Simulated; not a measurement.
# Nd8P6, r2SCAN: a self-consistent calculation at fixed positions

Program: an electronic-structure code (development build), plane waves with its own PAW datasets. The cell is a known structure type with other elements put in, at an estimated volume. It was generated, and needn't be a real material.

## Input

Lengths are in Å, energies in eV and positions fractional. Keys for the starting density, mixing and convergence are left out.

```yaml
crystal:
  lattice:
    - [-4.350985, 4.350985, 4.350985]
    - [4.350985, -4.350985, 4.350985]
    - [4.350985, 4.350985, -4.350985]
  atoms:
    - { symbol: Nd, position: [0.148, 0.148, 0.148] }
    - { symbol: Nd, position: [0.852, 0.5, 0.0] }
    - { symbol: Nd, position: [0.5, 0.0, 0.352] }
    - { symbol: Nd, position: [0.0, 0.852, 0.5] }
    - { symbol: Nd, position: [0.352, 0.5, 0.0] }
    - { symbol: Nd, position: [0.648, 0.648, 0.648] }
    - { symbol: Nd, position: [0.0, 0.352, 0.5] }
    - { symbol: Nd, position: [0.5, 0.0, 0.852] }
    - { symbol: P, position: [0.25, 0.625, 0.375] }
    - { symbol: P, position: [0.375, 0.25, 0.625] }
    - { symbol: P, position: [0.75, 0.875, 0.125] }
    - { symbol: P, position: [0.125, 0.75, 0.875] }
    - { symbol: P, position: [0.625, 0.375, 0.25] }
    - { symbol: P, position: [0.875, 0.125, 0.75] }
kpoints:
  mp_grid: { grid: [3, 3, 3], shift: [0.5, 0.5, 0.5] }
magnetization:
  spin_polarized: false
scf:
  occupations: { method: fermi_dirac }
  lower_state_search: standard
hamiltonian:
  pseudopotentials: { kind: paw }
  xc: r2scan
basis:
  ecutwfc: 500
```

## Result

- Free energy: -63315.9571 eV per cell, -4522.5684 eV per atom (its zero depends on the PAW datasets)
- Energy extrapolated to zero smearing: -63314.8015 eV per cell
- Valence electrons: 142
- k-points at the start of the run: 4
- Spin: not polarised

Electrons near each atom are the smooth valence density's integral over a sphere (radii in Å: Nd 1.40, P 1.39). The spheres may overlap, only waves up to 11 Å⁻¹ are summed, and the values aren't ionic charges.

| Atom | Electrons |
|---|---|
| Nd 1 | 11.59 |
| Nd 2 | 11.59 |
| Nd 3 | 11.59 |
| Nd 4 | 11.59 |
| Nd 5 | 11.59 |
| Nd 6 | 11.59 |
| Nd 7 | 11.59 |
| Nd 8 | 11.59 |
| P 9 | 4.62 |
| P 10 | 4.62 |
| P 11 | 4.62 |
| P 12 | 4.62 |
| P 13 | 4.62 |
| P 14 | 4.62 |

Long-wave Fourier components of the smooth valence density, as its integral over the cell times exp(-iG·r), in electrons:

| h k l | d, Å | Re | Im |
|---|---|---|---|
| 0 2 -1 | 3.553 | 15.1 | -7.99 |
| 1 1 0 | 3.553 | -15.1 | -7.99 |
| 1 1 -2 | 3.553 | 15.1 | 7.99 |
| 2 0 -1 | 3.553 | -15.1 | 7.99 |
| 0 1 1 | 3.553 | -15.1 | -7.99 |
| 0 1 -2 | 3.553 | -15.1 | -7.99 |
| 1 0 1 | 3.553 | -15.1 | -7.99 |
| 1 0 -2 | 3.553 | 15.1 | 7.99 |
| 1 -2 0 | 3.553 | -15.1 | -7.99 |
| 1 -2 1 | 3.553 | 15.1 | 7.99 |
| 2 -1 0 | 3.553 | 15.1 | -7.99 |
| 2 -1 -1 | 3.553 | 15.1 | -7.99 |
| 0 0 2 | 3.077 | 15.4 | 0.00 |
| 0 2 0 | 3.077 | 15.4 | 0.00 |

This state isn't known to be the ground state.
